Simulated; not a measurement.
# Lu2Cd2Cs2Se6, r2SCAN: a self-consistent calculation at fixed positions

Program: an electronic-structure code (development build), plane waves with its own PAW datasets. The cell is a known structure type with other elements put in, then strained and with its atoms displaced. It was generated, and needn't be a real material.

## Input

Lengths are in Å, energies in eV and positions fractional. Keys for the starting density, mixing and convergence are left out.

```yaml
crystal:
  lattice:
    - [4.277203, -0.078855, -0.012454]
    - [2.280179, -7.738396, 0.038979]
    - [0.032421, 0.065545, -10.972808]
  atoms:
    - { symbol: Lu, position: [0.98842, 0.998263, 0.0025] }
    - { symbol: Lu, position: [0.957445, 0.011714, 0.506159] }
    - { symbol: Cd, position: [0.468601, 0.066712, 0.741412] }
    - { symbol: Cd, position: [0.534198, 0.92933, 0.253145] }
    - { symbol: Cs, position: [0.731637, 0.536004, 0.747471] }
    - { symbol: Cs, position: [0.264368, 0.502113, 0.255733] }
    - { symbol: Se, position: [0.034839, 0.893772, 0.748899] }
    - { symbol: Se, position: [0.923974, 0.129652, 0.24719] }
    - { symbol: Se, position: [0.374539, 0.239062, 0.94598] }
    - { symbol: Se, position: [0.626998, 0.766338, 0.444143] }
    - { symbol: Se, position: [0.603542, 0.746572, 0.061882] }
    - { symbol: Se, position: [0.347297, 0.254631, 0.556149] }
kpoints:
  mp_grid: { grid: [5, 3, 2], shift: [0.5, 0.0, 0.0] }
magnetization:
  spin_polarized: false
scf:
  occupations: { method: fermi_dirac }
  lower_state_search: "off"
hamiltonian:
  pseudopotentials: { kind: paw }
  xc: r2scan
basis:
  ecutwfc: 500
```

## Result

- Free energy: -90282.2086 eV per cell, -7523.5174 eV per atom (its zero depends on the PAW datasets)
- Energy extrapolated to zero smearing: -90282.2086 eV per cell
- Valence electrons: 204
- k-points at the start of the run: 16
- Spin: not polarised

Electrons near each atom are the smooth valence density's integral over a sphere (radii in Å: Lu 1.40, Cd 1.40, Cs 1.40, Se 1.40). The spheres may overlap, only waves up to 11 Å⁻¹ are summed, and the values aren't ionic charges.

| Atom | Electrons |
|---|---|
| Lu 1 | 22.67 |
| Lu 2 | 22.70 |
| Cd 3 | 19.00 |
| Cd 4 | 18.95 |
| Cs 5 | 6.69 |
| Cs 6 | 6.70 |
| Se 7 | 15.29 |
| Se 8 | 15.16 |
| Se 9 | 15.10 |
| Se 10 | 15.16 |
| Se 11 | 15.11 |
| Se 12 | 15.14 |

Long-wave Fourier components of the smooth valence density, as its integral over the cell times exp(-iG·r), in electrons:

| h k l | d, Å | Re | Im |
|---|---|---|---|
| 0 0 1 | 10.972 | -1.77 | -0.19 |
| 0 1 0 | 7.695 | 89.3 | -0.98 |
| 0 1 -1 | 6.336 | -15.6 | -0.42 |
| 0 1 1 | 6.265 | 13.4 | 3.72 |
| 0 0 2 | 5.486 | 10.8 | -5.09 |
| 0 1 -2 | 4.492 | 3.88 | -0.33 |
| 0 1 2 | 4.442 | 2.27 | -4.35 |
| 1 1 0 | 4.159 | -5.94 | 4.44 |
| 1 0 0 | 4.080 | -4.99 | 7.40 |
| 1 1 1 | 3.892 | -15.2 | -5.37 |
| 1 1 -1 | 3.885 | 24.1 | -2.29 |
| 0 2 0 | 3.847 | 19.2 | -3.29 |
| 1 0 1 | 3.836 | 17.6 | -0.80 |
| 1 0 -1 | 3.813 | -19.0 | -6.28 |

This state isn't known to be the ground state.
